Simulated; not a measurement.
# Ni3Se2Pb2, PBEsol: a self-consistent calculation at fixed positions

Program: an electronic-structure code (development build), plane waves with its own PAW datasets. The cell is strained, with displaced atoms. It was generated, and needn't be a real material.

## Input

Lengths are in Å, energies in eV and positions fractional. Keys for the starting density, mixing and convergence are left out.

```yaml
crystal:
  lattice:
    - [2.872408, 4.91534, -0.035033]
    - [-2.853884, 4.904645, -0.016255]
    - [-0.022095, -3.298433, 4.835403]
  atoms:
    - { symbol: Ni, position: [0.99188, 0.993724, 0.502119] }
    - { symbol: Ni, position: [0.489815, 0.020767, 0.51274] }
    - { symbol: Ni, position: [0.00033, 0.499573, 0.499007] }
    - { symbol: Se, position: [0.277074, 0.266388, 0.835506] }
    - { symbol: Se, position: [0.738265, 0.702259, 0.154704] }
    - { symbol: Pb, position: [0.492335, 0.519466, 0.516978] }
    - { symbol: Pb, position: [0.999479, 0.986985, 0.985523] }
kpoints:
  mp_grid: { grid: [4, 4, 4], shift: [0.0, 0.5, 0.5] }
magnetization:
  spin_polarized: false
scf:
  occupations: { method: fermi_dirac, width: 0.0212 }
  lower_state_search: "off"
hamiltonian:
  pseudopotentials: { kind: paw }
  xc: pbesol
basis:
  ecutwfc: 420
```

## Result

- Free energy: -51774.7265 eV per cell, -7396.3895 eV per atom (its zero depends on the PAW datasets)
- Energy extrapolated to zero smearing: -51774.7230 eV per cell
- Valence electrons: 114
- k-points at the start of the run: 32
- Spin: not polarised

Electrons near each atom are the smooth valence density's integral over a sphere (radii in Å: Ni 1.38, Se 1.40, Pb 1.40). The spheres may overlap, only waves up to 11 Å⁻¹ are summed, and the values aren't ionic charges.

| Atom | Electrons |
|---|---|
| Ni 1 | 17.77 |
| Ni 2 | 17.65 |
| Ni 3 | 17.71 |
| Se 4 | 15.22 |
| Se 5 | 15.17 |
| Pb 6 | 11.96 |
| Pb 7 | 11.91 |

Long-wave Fourier components of the smooth valence density, as its integral over the cell times exp(-iG·r), in electrons:

| h k l | d, Å | Re | Im |
|---|---|---|---|
| 0 0 1 | 4.818 | -33.4 | 3.93 |
| 0 1 0 | 4.674 | 10.5 | 0.11 |
| 1 0 0 | 4.671 | 12.7 | -0.55 |
| 1 1 -1 | 4.664 | 9.49 | -2.05 |
| 1 0 -1 | 4.107 | -19.3 | 3.82 |
| 0 1 -1 | 4.077 | -19.8 | -1.94 |
| 1 1 0 | 4.042 | -20.3 | 1.29 |
| 1 1 -2 | 2.925 | 15.6 | 0.61 |
| 0 1 1 | 2.917 | 16.2 | 4.16 |
| 1 0 1 | 2.905 | 17.3 | -0.80 |
| 1 -1 0 | 2.863 | 21.7 | -4.82 |
| 2 1 -1 | 2.846 | 21.7 | -3.25 |
| 1 2 -1 | 2.837 | 21.5 | -1.03 |
| 1 0 -2 | 2.509 | -3.52 | -2.89 |

This state isn't known to be the ground state.
